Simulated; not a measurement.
# Ga4P4, r2SCAN: a self-consistent calculation at fixed positions

Program: an electronic-structure code (development build), plane waves with its own PAW datasets. The cell is strained, with displaced atoms. It was generated, and needn't be a real material.

## Input

Lengths are in Å, energies in eV and positions fractional. Keys for the starting density, mixing and convergence are left out.

```yaml
crystal:
  lattice:
    - [-5.407155, 0.014415, -0.028698]
    - [0.028698, -0.020926, 5.404468]
    - [2.703512, 5.412576, 2.695657]
  atoms:
    - { symbol: Ga, position: [0.986001, 0.990068, 0.01393] }
    - { symbol: Ga, position: [0.523777, 0.533059, 0.990697] }
    - { symbol: Ga, position: [0.722552, 0.742648, 0.486425] }
    - { symbol: Ga, position: [0.26489, 0.243281, 0.487549] }
    - { symbol: P, position: [0.887262, 0.119349, 0.253687] }
    - { symbol: P, position: [0.380648, 0.595663, 0.23816] }
    - { symbol: P, position: [0.64341, 0.879532, 0.758538] }
    - { symbol: P, position: [0.130643, 0.37336, 0.768326] }
kpoints:
  mp_grid: { grid: [4, 4, 4], shift: [0.5, 0.0, 0.0] }
magnetization:
  spin_polarized: false
scf:
  occupations: { method: fermi_dirac }
  lower_state_search: "off"
hamiltonian:
  pseudopotentials: { kind: paw }
  xc: r2scan
basis:
  ecutwfc: 500
```

## Result

- Free energy: -18200.8812 eV per cell, -2275.1101 eV per atom (its zero depends on the PAW datasets)
- Energy extrapolated to zero smearing: -18200.8812 eV per cell
- Valence electrons: 72
- k-points at the start of the run: 32
- Spin: not polarised

Electrons near each atom are the smooth valence density's integral over a sphere (radii in Å: Ga 1.40, P 1.39). The spheres may overlap, only waves up to 11 Å⁻¹ are summed, and the values aren't ionic charges.

| Atom | Electrons |
|---|---|
| Ga 1 | 12.44 |
| Ga 2 | 12.48 |
| Ga 3 | 12.23 |
| Ga 4 | 12.35 |
| P 5 | 4.77 |
| P 6 | 4.84 |
| P 7 | 4.90 |
| P 8 | 4.56 |

Long-wave Fourier components of the smooth valence density, as its integral over the cell times exp(-iG·r), in electrons:

| h k l | d, Å | Re | Im |
|---|---|---|---|
| 0 0 1 | 5.430 | 0.82 | -2.14 |
| 0 1 0 | 4.853 | -0.06 | 2.43 |
| 1 0 0 | 4.850 | -2.50 | 2.52 |
| 1 0 -1 | 4.830 | 3.06 | 3.58 |
| 0 1 1 | 4.823 | -0.47 | 1.81 |
| 1 -1 -1 | 3.843 | 0.28 | 4.02 |
| 1 1 0 | 3.802 | -0.49 | -2.96 |
| 1 -1 0 | 3.150 | 38.0 | 8.68 |
| 1 -1 -2 | 3.123 | 36.0 | -9.58 |
| 1 1 -1 | 3.117 | 35.7 | 6.42 |
| 1 1 1 | 3.112 | 35.8 | -6.97 |
| 0 1 -1 | 3.018 | 0.21 | 3.52 |
| 1 0 1 | 3.015 | 2.25 | 1.00 |
| 1 0 -2 | 3.001 | -2.27 | 4.55 |

This state isn't known to be the ground state.
